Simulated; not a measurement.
# Lu2I2O2, r2SCAN: a self-consistent calculation at fixed positions

Program: an electronic-structure code (development build), plane waves with its own PAW datasets. The cell is a known structure type with other elements put in, at an estimated volume, with no exact symmetry. It was generated, and needn't be a real material.

## Input

Lengths are in Å, energies in eV and positions fractional. Keys for the starting density, mixing and convergence are left out.

```yaml
crystal:
  lattice:
    - [3.69390394, -0.02991766, -0.10340922]
    - [-0.02991766, 3.77135347, 0.09787065]
    - [-0.24626976, 0.23307817, 9.10018456]
  atoms:
    - { symbol: Lu, position: [0.719252, 0.732359, 0.383451] }
    - { symbol: Lu, position: [0.255001, 0.254768, 0.60954] }
    - { symbol: I, position: [0.249106, 0.269031, 0.172748] }
    - { symbol: I, position: [0.759695, 0.680411, 0.818826] }
    - { symbol: O, position: [0.785126, 0.2373, 0.488224] }
    - { symbol: O, position: [0.222023, 0.743242, 0.481526] }
kpoints:
  mp_grid: { grid: [5, 5, 2], shift: [0.5, 0.0, 0.0] }
magnetization:
  spin_polarized: false
scf:
  occupations: { method: fermi_dirac }
  lower_state_search: "off"
hamiltonian:
  pseudopotentials: { kind: paw }
  xc: r2scan
basis:
  ecutwfc: 500
```

## Result

- Free energy: -45691.8760 eV per cell, -7615.3127 eV per atom (its zero depends on the PAW datasets)
- Energy extrapolated to zero smearing: -45691.8760 eV per cell
- Valence electrons: 96
- k-points at the start of the run: 26
- Spin: not polarised

Electrons near each atom are the smooth valence density's integral over a sphere (radii in Å: Lu 1.40, I 1.40, O 0.95). The spheres may overlap, only waves up to 11 Å⁻¹ are summed, and the values aren't ionic charges.

| Atom | Electrons |
|---|---|
| Lu 1 | 23.39 |
| Lu 2 | 23.18 |
| I 3 | 15.21 |
| I 4 | 15.19 |
| O 5 | 5.91 |
| O 6 | 5.91 |

Long-wave Fourier components of the smooth valence density, as its integral over the cell times exp(-iG·r), in electrons:

| h k l | d, Å | Re | Im |
|---|---|---|---|
| 0 0 1 | 9.081 | -33.4 | -1.58 |
| 0 0 2 | 4.540 | 0.69 | 1.45 |
| 0 1 0 | 3.767 | -9.07 | -1.15 |
| 1 0 0 | 3.689 | -1.52 | -0.41 |
| 0 1 1 | 3.544 | 3.97 | -2.60 |
| 1 0 -1 | 3.485 | -1.79 | -2.20 |
| 0 1 -1 | 3.419 | -5.77 | 1.79 |
| 1 0 1 | 3.355 | 4.85 | 2.59 |
| 0 0 3 | 3.027 | -10.4 | -3.01 |
| 0 1 2 | 2.975 | -46.0 | -5.44 |
| 1 0 -2 | 2.943 | 49.6 | -0.33 |
| 0 1 -2 | 2.829 | 50.8 | 1.70 |
| 1 0 2 | 2.790 | -46.0 | -4.15 |
| 1 -1 0 | 2.655 | 40.5 | -1.19 |

This state isn't known to be the ground state.
